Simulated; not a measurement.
# Ni2C2O6, PBE: a self-consistent calculation at fixed positions

Program: an electronic-structure code (development build), plane waves with its own PAW datasets. The cell is disordered. It was generated, and needn't be a real material.

## Input

Lengths are in Å, energies in eV and positions fractional. Keys for the starting density, mixing and convergence are left out.

```yaml
crystal:
  lattice:
    - [5.70213, 0.298222, -0.145916]
    - [-0.010735, 3.552116, -0.176772]
    - [0.213013, -0.133577, 4.528995]
  atoms:
    - { symbol: Ni, position: [0.224509, 0.221501, 0.743786] }
    - { symbol: Ni, position: [0.977402, 0.116052, 0.244928] }
    - { symbol: C, position: [0.245517, 0.596486, 0.273085] }
    - { symbol: C, position: [0.527057, 0.513619, 0.002919] }
    - { symbol: O, position: [0.848016, 0.655127, 0.515879] }
    - { symbol: O, position: [0.454566, 0.689591, 0.599385] }
    - { symbol: O, position: [0.746749, 0.866448, 0.886663] }
    - { symbol: O, position: [0.647969, 0.093349, 0.551133] }
    - { symbol: O, position: [0.831619, 0.352384, 0.829194] }
    - { symbol: O, position: [0.519259, 0.033551, 0.17653] }
kpoints:
  mp_grid: { grid: [3, 5, 4], shift: [0.5, 0.5, 0.5] }
magnetization:
  spin_polarized: false
scf:
  occupations: { method: fermi_dirac }
  lower_state_search: "off"
hamiltonian:
  pseudopotentials: { kind: paw }
  xc: pbe
basis:
  ecutwfc: 420
```

## Result

- Free energy: -15551.4379 eV per cell, -1555.1438 eV per atom (its zero depends on the PAW datasets)
- Energy extrapolated to zero smearing: -15551.2968 eV per cell
- Valence electrons: 80
- k-points at the start of the run: 30
- Spin: not polarised

Electrons near each atom are the smooth valence density's integral over a sphere (radii in Å: Ni 1.38, C 1.06, O 0.95). The spheres may overlap, only waves up to 11 Å⁻¹ are summed, and the values aren't ionic charges.

| Atom | Electrons |
|---|---|
| Ni 1 | 17.11 |
| Ni 2 | 17.26 |
| C 3 | 3.17 |
| C 4 | 3.21 |
| O 5 | 5.36 |
| O 6 | 5.38 |
| O 7 | 5.41 |
| O 8 | 5.32 |
| O 9 | 5.41 |
| O 10 | 5.38 |

Long-wave Fourier components of the smooth valence density, as the integral over the cell of the density times exp(-iG·r), in electrons:

| h k l | d, Å | Re | Im |
|---|---|---|---|
| 1 0 0 | 5.703 | 7.52 | 1.38 |
| 0 0 1 | 4.520 | -3.18 | 5.30 |
| 1 0 1 | 3.584 | 7.37 | -8.44 |
| 0 1 0 | 3.541 | 13.1 | -17.8 |
| 1 0 -1 | 3.502 | -6.44 | 9.97 |
| 1 1 0 | 3.081 | -5.76 | -9.63 |
| 1 -1 0 | 2.940 | 15.5 | 15.0 |
| 0 1 -1 | 2.903 | -2.07 | 6.09 |
| 2 0 0 | 2.851 | -1.22 | 3.32 |
| 0 1 1 | 2.685 | 5.00 | -13.3 |
| 1 1 -1 | 2.616 | -0.48 | 18.5 |
| 1 -1 1 | 2.559 | 9.16 | 7.38 |
| 1 1 1 | 2.481 | 2.85 | -20.1 |
| 2 0 1 | 2.438 | 3.28 | -28.1 |

This state isn't known to be the ground state. Spin polarisation was switched off, and a magnetic state may lie much lower.
